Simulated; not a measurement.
# Cr4O6, a composed functional +U: a self-consistent calculation at fixed positions

Program: an electronic-structure code (development build), plane waves with its own PAW datasets. The cell matches entry 9016563 of the Crystallography Open Database, at 0.974 times its volume per atom.

## Input

Lengths are in Å, energies in eV and positions fractional. Keys for the starting density, mixing and convergence are left out.

```yaml
crystal:
  lattice:
    - [2.392687, 4.14425, 0.0]
    - [-2.392687, 4.14425, 0.0]
    - [0.0, -2.762834, 4.382929]
  atoms:
    - { symbol: Cr, position: [0.347, 0.347, 0.041] }
    - { symbol: Cr, position: [0.153, 0.153, 0.459] }
    - { symbol: Cr, position: [0.653, 0.653, 0.959] }
    - { symbol: Cr, position: [0.847, 0.847, 0.541] }
    - { symbol: O, position: [0.5605, 0.9395, 0.75] }
    - { symbol: O, position: [0.25, 0.5605, 0.75] }
    - { symbol: O, position: [0.9395, 0.25, 0.75] }
    - { symbol: O, position: [0.4395, 0.0605, 0.25] }
    - { symbol: O, position: [0.75, 0.4395, 0.25] }
    - { symbol: O, position: [0.0605, 0.75, 0.25] }
kpoints:
  mp_grid: { grid: [5, 5, 4], shift: [0.0, 0.0, 0.5] }
magnetization:
  spin_polarized: false
scf:
  occupations: { method: gaussian, width: 0.0683 }
  lower_state_search: "off"
hamiltonian:
  pseudopotentials: { kind: paw }
  xc: { exchange: slater, correlation: pbe }
  hubbard:
    projectors: all-electron-ortho-atomic
    sites: [{ species: Cr, l: d, u_eff: 4.74 }]
basis:
  ecutwfc: 420
```

## Result

- Free energy: -16457.9163 eV per cell, -1645.7916 eV per atom (its zero depends on the PAW datasets)
- Energy extrapolated to zero smearing: -16457.9124 eV per cell
- Valence electrons: 92
- k-points at the start of the run: 30
- Spin: not polarised

Electrons near each atom are the smooth valence density's integral over a sphere (radii in Å: Cr 1.40, O 0.95). The spheres may overlap, only waves up to 11 Å⁻¹ are summed, and the values aren't ionic charges.

| Atom | Electrons |
|---|---|
| Cr 1 | 14.86 |
| Cr 2 | 14.86 |
| Cr 3 | 14.86 |
| Cr 4 | 14.86 |
| O 5 | 5.77 |
| O 6 | 5.77 |
| O 7 | 5.77 |
| O 8 | 5.77 |
| O 9 | 5.77 |
| O 10 | 5.77 |

Eigenvalues of the Hubbard occupation matrices (for one spin):

- Cr 1 3d: 0.23 0.28 0.29 0.76 0.77
- Cr 2 3d: 0.23 0.28 0.29 0.76 0.77
- Cr 3 3d: 0.23 0.28 0.29 0.76 0.77
- Cr 4 3d: 0.23 0.28 0.29 0.76 0.77

Long-wave Fourier components of the smooth valence density, as its integral over the cell times exp(-iG·r), in electrons:

| h k l | d, Å | Re | Im |
|---|---|---|---|
| 1 1 0 | 3.506 | -16.5 | 0.00 |
| 0 1 -1 | 3.506 | -16.5 | 0.00 |
| 1 0 -1 | 3.506 | -16.5 | 0.00 |
| 0 1 1 | 2.575 | -23.4 | 0.00 |
| 1 0 1 | 2.575 | -23.4 | 0.00 |
| 1 1 -2 | 2.575 | -23.4 | 0.00 |
| 1 2 -1 | 2.393 | 20.4 | 0.00 |
| 1 -1 0 | 2.393 | 20.4 | 0.00 |
| 2 1 -1 | 2.393 | 20.4 | 0.00 |
| 0 0 2 | 2.192 | 5.27 | 0.00 |
| 1 2 0 | 2.100 | -16.0 | 0.00 |
| 1 2 -2 | 2.100 | 16.0 | 0.00 |
| 1 -1 1 | 2.100 | -16.0 | 0.00 |
| 1 -1 -1 | 2.100 | 16.0 | 0.00 |

A later search on this cell and these settings reached a lower state, so the state above isn't the ground state.
